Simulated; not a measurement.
# La2I2O2, LDA: a self-consistent calculation at fixed positions

Program: an electronic-structure code (development build), plane waves with its own PAW datasets. The cell is a known structure type with other elements put in, then strained and with its atoms displaced. It was generated, and needn't be a real material.

## Input

Lengths are in Å, energies in eV and positions fractional. Keys for the starting density, mixing and convergence are left out.

```yaml
crystal:
  lattice:
    - [3.910478, 0.029425, 0.045097]
    - [0.029425, 3.948276, -0.041486]
    - [0.107398, -0.098798, 9.218309]
  atoms:
    - { symbol: La, position: [0.759512, 0.729718, 0.374778] }
    - { symbol: La, position: [0.24379, 0.2259, 0.606698] }
    - { symbol: I, position: [0.249524, 0.235305, 0.185351] }
    - { symbol: I, position: [0.742184, 0.728295, 0.823556] }
    - { symbol: O, position: [0.74713, 0.278546, 0.504029] }
    - { symbol: O, position: [0.240545, 0.752121, 0.502599] }
kpoints:
  mp_grid: { grid: [5, 5, 2], shift: [0.0, 0.5, 0.5] }
magnetization:
  spin_polarized: false
scf:
  occupations: { method: fermi_dirac }
  lower_state_search: "off"
hamiltonian:
  pseudopotentials: { kind: paw }
  xc: lda
basis:
  ecutwfc: 420
```

## Result

- Free energy: -27985.2999 eV per cell, -4664.2167 eV per atom (its zero depends on the PAW datasets)
- Energy extrapolated to zero smearing: -27985.2999 eV per cell
- Valence electrons: 68
- k-points at the start of the run: 25
- Spin: not polarised

Electrons near each atom are the smooth valence density's integral over a sphere (radii in Å: La 1.40, I 1.40, O 0.95). The spheres may overlap, only waves up to 11 Å⁻¹ are summed, and the values aren't ionic charges.

| Atom | Electrons |
|---|---|
| La 1 | 8.50 |
| La 2 | 8.67 |
| I 3 | 15.18 |
| I 4 | 15.15 |
| O 5 | 5.83 |
| O 6 | 5.83 |

Long-wave Fourier components of the smooth valence density, as the integral over the cell of the density times exp(-iG·r), in electrons:

| h k l | d, Å | Re | Im |
|---|---|---|---|
| 0 0 1 | 9.215 | -12.7 | -0.89 |
| 0 0 2 | 4.607 | -4.90 | 0.75 |
| 0 1 0 | 3.947 | -1.26 | 0.02 |
| 1 0 0 | 3.909 | 0.23 | -0.03 |
| 0 1 -1 | 3.657 | 14.5 | 2.40 |
| 1 0 1 | 3.630 | -15.1 | 0.40 |
| 0 1 1 | 3.600 | -13.6 | -0.54 |
| 1 0 -1 | 3.569 | 13.3 | 1.67 |
| 0 0 3 | 3.072 | -24.1 | 3.14 |
| 0 1 -2 | 3.030 | 23.3 | 2.91 |
| 1 0 2 | 3.016 | -23.1 | -0.41 |
| 0 1 2 | 2.966 | -23.5 | -2.76 |
| 1 0 -2 | 2.947 | 23.4 | 0.28 |
| 1 1 0 | 2.799 | -17.3 | -4.07 |

This state isn't known to be the ground state.
